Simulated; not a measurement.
# Cm2Cl6, PBE: a self-consistent calculation at fixed positions

Program: an electronic-structure code (development build), plane waves with its own PAW datasets. The cell is disordered. It was generated, and needn't be a real material.

## Input

Lengths are in Å, energies in eV and positions fractional. Keys for the starting density, mixing and convergence are left out.

```yaml
crystal:
  lattice:
    - [5.049583, 0.533097, 0.2917]
    - [-0.584102, 6.358546, 0.420676]
    - [0.119394, -0.714668, 6.802058]
  atoms:
    - { symbol: Cm, position: [0.981192, 0.041786, 0.006342] }
    - { symbol: Cm, position: [0.526449, 0.778804, 0.679698] }
    - { symbol: Cl, position: [0.462958, 0.852714, 0.224204] }
    - { symbol: Cl, position: [0.619258, 0.439204, 0.228314] }
    - { symbol: Cl, position: [0.040078, 0.552549, 0.446315] }
    - { symbol: Cl, position: [0.577364, 0.27479, 0.596666] }
    - { symbol: Cl, position: [0.085884, 0.119638, 0.514806] }
    - { symbol: Cl, position: [0.045939, 0.503099, 0.845889] }
kpoints:
  mp_grid: { grid: [4, 3, 3], shift: [0.5, 0.0, 0.0] }
magnetization:
  spin_polarized: false
scf:
  occupations: { method: fermi_dirac }
  lower_state_search: "off"
hamiltonian:
  pseudopotentials: { kind: paw }
  xc: pbe
basis:
  ecutwfc: 420
```

## Result

- Free energy: -38861.9124 eV per cell, -4857.7391 eV per atom (its zero depends on the PAW datasets)
- Energy extrapolated to zero smearing: -38861.0172 eV per cell
- Valence electrons: 78
- k-points at the start of the run: 18
- Spin: not polarised

Electrons near each atom are the smooth valence density's integral over a sphere (radii in Å: Cm 1.40, Cl 1.28). The spheres may overlap, only waves up to 11 Å⁻¹ are summed, and the values aren't ionic charges.

| Atom | Electrons |
|---|---|
| Cm 1 | 15.29 |
| Cm 2 | 15.27 |
| Cl 3 | 6.13 |
| Cl 4 | 6.08 |
| Cl 5 | 6.09 |
| Cl 6 | 6.09 |
| Cl 7 | 6.09 |
| Cl 8 | 6.12 |

Long-wave Fourier components of the smooth valence density, as its integral over the cell times exp(-iG·r), in electrons:

| h k l | d, Å | Re | Im |
|---|---|---|---|
| 0 0 1 | 6.821 | -2.98 | 8.12 |
| 0 1 0 | 6.393 | 6.82 | 5.41 |
| 1 0 0 | 5.075 | 1.18 | 3.17 |
| 0 1 -1 | 4.763 | 16.0 | -2.87 |
| 0 1 1 | 4.571 | 4.12 | -1.66 |
| 1 0 1 | 4.203 | 13.9 | -1.07 |
| 1 1 0 | 4.014 | 6.09 | -15.7 |
| 1 0 -1 | 3.952 | 13.3 | 4.79 |
| 1 -1 0 | 3.937 | 3.03 | 12.5 |
| 1 -1 1 | 3.526 | -1.13 | 1.30 |
| 1 1 1 | 3.498 | 12.8 | -4.85 |
| 1 1 -1 | 3.422 | 8.24 | 8.25 |
| 0 0 2 | 3.410 | 3.20 | -9.94 |
| 1 -1 -1 | 3.304 | 17.7 | 3.88 |

This state isn't known to be the ground state.
